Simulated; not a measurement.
# Cs2Ag6Se4, r2SCAN: a self-consistent calculation at fixed positions

Program: an electronic-structure code (development build), plane waves with its own PAW datasets. The cell is strained, with displaced atoms. It was generated, and needn't be a real material.

## Input

Lengths are in Å, energies in eV and positions fractional. Keys for the starting density, mixing and convergence are left out.

```yaml
crystal:
  lattice:
    - [-0.025483, 4.286764, -0.062174]
    - [8.442275, -2.191416, 0.137481]
    - [3.41512, 0.0975, -8.385471]
  atoms:
    - { symbol: Cs, position: [0.083052, 0.239281, 0.94581] }
    - { symbol: Cs, position: [0.794174, 0.752303, 0.04507] }
    - { symbol: Ag, position: [0.595763, 0.208929, 0.354445] }
    - { symbol: Ag, position: [0.430387, 0.815741, 0.618774] }
    - { symbol: Se, position: [0.581714, 0.025169, 0.764764] }
    - { symbol: Se, position: [0.42473, 0.929508, 0.19397] }
    - { symbol: Ag, position: [0.062024, 0.15339, 0.645125] }
    - { symbol: Ag, position: [0.921297, 0.859626, 0.405778] }
    - { symbol: Se, position: [0.188614, 0.360019, 0.335235] }
    - { symbol: Se, position: [0.878745, 0.621168, 0.663452] }
    - { symbol: Ag, position: [0.721244, 0.362545, 0.537005] }
    - { symbol: Ag, position: [0.338765, 0.627553, 0.444089] }
kpoints:
  mp_grid: { grid: [5, 3, 2], shift: [0.5, 0.0, 0.5] }
magnetization:
  spin_polarized: false
scf:
  occupations: { method: fermi_dirac }
  lower_state_search: "off"
hamiltonian:
  pseudopotentials: { kind: paw }
  xc: r2scan
basis:
  ecutwfc: 500
```

## Result

- Free energy: -78910.6503 eV per cell, -6575.8875 eV per atom (its zero depends on the PAW datasets)
- Energy extrapolated to zero smearing: -78910.6498 eV per cell
- Valence electrons: 196
- k-points at the start of the run: 15
- Spin: not polarised

Electrons near each atom are the smooth valence density's integral over a sphere (radii in Å: Cs 1.40, Ag 1.40, Se 1.40). The spheres may overlap, only waves up to 11 Å⁻¹ are summed, and the values aren't ionic charges.

| Atom | Electrons |
|---|---|
| Cs 1 | 6.71 |
| Cs 2 | 6.74 |
| Ag 3 | 18.21 |
| Ag 4 | 18.22 |
| Se 5 | 15.51 |
| Se 6 | 15.08 |
| Ag 7 | 18.48 |
| Ag 8 | 18.15 |
| Se 9 | 15.22 |
| Se 10 | 15.16 |
| Ag 11 | 18.20 |
| Ag 12 | 18.11 |

Long-wave Fourier components of the smooth valence density, as the integral over the cell of the density times exp(-iG·r), in electrons:

| h k l | d, Å | Re | Im |
|---|---|---|---|
| 0 0 1 | 8.425 | -78.6 | 1.28 |
| 0 1 0 | 7.846 | 17.9 | 0.45 |
| 0 1 1 | 7.204 | 12.4 | 5.52 |
| 0 1 -1 | 4.915 | 19.2 | -5.11 |
| 0 1 2 | 4.452 | -9.52 | 1.01 |
| 0 0 2 | 4.213 | -2.74 | -3.84 |
| 0 2 1 | 4.191 | 52.9 | 2.64 |
| 1 -1 0 | 4.157 | -21.6 | 11.0 |
| 1 0 0 | 4.112 | -12.7 | 5.29 |
| 0 2 0 | 3.923 | -24.4 | 9.24 |
| 1 0 1 | 3.888 | -14.7 | 7.32 |
| 1 -1 -1 | 3.835 | 8.76 | 3.00 |
| 1 -1 1 | 3.629 | 4.32 | -3.72 |
| 0 2 2 | 3.602 | -29.8 | 3.91 |

This state isn't known to be the ground state.
